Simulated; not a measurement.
# Co6W2, r2SCAN: a self-consistent calculation at fixed positions

Program: an electronic-structure code (development build), plane waves with its own PAW datasets. The cell matches entry 1524836 of the Crystallography Open Database, at 1.029 times its volume per atom.

## Input

Lengths are in Å, energies in eV and positions fractional. Keys for the starting density, mixing and convergence are left out.

```yaml
crystal:
  lattice:
    - [2.584493, 4.476473, 0.0]
    - [-2.584493, 4.476473, 0.0]
    - [0.0, 0.0, 4.159418]
  atoms:
    - { symbol: Co, position: [0.833, 0.833, 0.25] }
    - { symbol: Co, position: [0.167, 0.666, 0.75] }
    - { symbol: Co, position: [0.334, 0.833, 0.25] }
    - { symbol: Co, position: [0.167, 0.167, 0.75] }
    - { symbol: Co, position: [0.833, 0.334, 0.25] }
    - { symbol: Co, position: [0.666, 0.167, 0.75] }
    - { symbol: W, position: [0.3333, 0.3334, 0.25] }
    - { symbol: W, position: [0.6666, 0.6667, 0.75] }
kpoints:
  mp_grid: { grid: [4, 4, 4], shift: [0.0, 0.0, 0.5] }
magnetization:
  spin_polarized: false
scf:
  occupations: { method: fermi_dirac }
  lower_state_search: "off"
hamiltonian:
  pseudopotentials: { kind: paw }
  xc: r2scan
basis:
  ecutwfc: 500
```

## Result

- Free energy: -51582.4925 eV per cell, -6447.8116 eV per atom (its zero depends on the PAW datasets)
- Energy extrapolated to zero smearing: -51582.3597 eV per cell
- Valence electrons: 130
- k-points at the start of the run: 14
- Spin: not polarised

Electrons near each atom are the smooth valence density's integral over a sphere (radii in Å: Co 1.39, W 1.40). The spheres may overlap, only waves up to 11 Å⁻¹ are summed, and the values aren't ionic charges.

| Atom | Electrons |
|---|---|
| Co 1 | 17.15 |
| Co 2 | 17.15 |
| Co 3 | 17.15 |
| Co 4 | 17.15 |
| Co 5 | 17.15 |
| Co 6 | 17.15 |
| W 7 | 12.67 |
| W 8 | 12.67 |

Long-wave Fourier components of the smooth valence density, as its integral over the cell times exp(-iG·r), in electrons:

| h k l | d, Å | Re | Im |
|---|---|---|---|
| 0 1 0 | 4.476 | 4.25 | 0.00 |
| 1 0 0 | 4.476 | 4.25 | 0.00 |
| 1 1 0 | 4.476 | 4.26 | 0.00 |
| 0 1 1 | 3.047 | 9.32 | 0.00 |
| 0 1 -1 | 3.047 | -9.32 | 0.00 |
| 1 0 1 | 3.047 | 9.32 | 0.00 |
| 1 0 -1 | 3.047 | -9.32 | 0.00 |
| 1 1 1 | 3.047 | -9.32 | 0.00 |
| 1 1 -1 | 3.047 | 9.32 | 0.00 |
| 1 -1 0 | 2.584 | -11.1 | 0.01 |
| 1 2 0 | 2.584 | -11.1 | 0.00 |
| 2 1 0 | 2.584 | -11.1 | 0.00 |
| 0 2 0 | 2.238 | -36.2 | 0.00 |
| 2 0 0 | 2.238 | -36.2 | 0.00 |

This state isn't known to be the ground state.
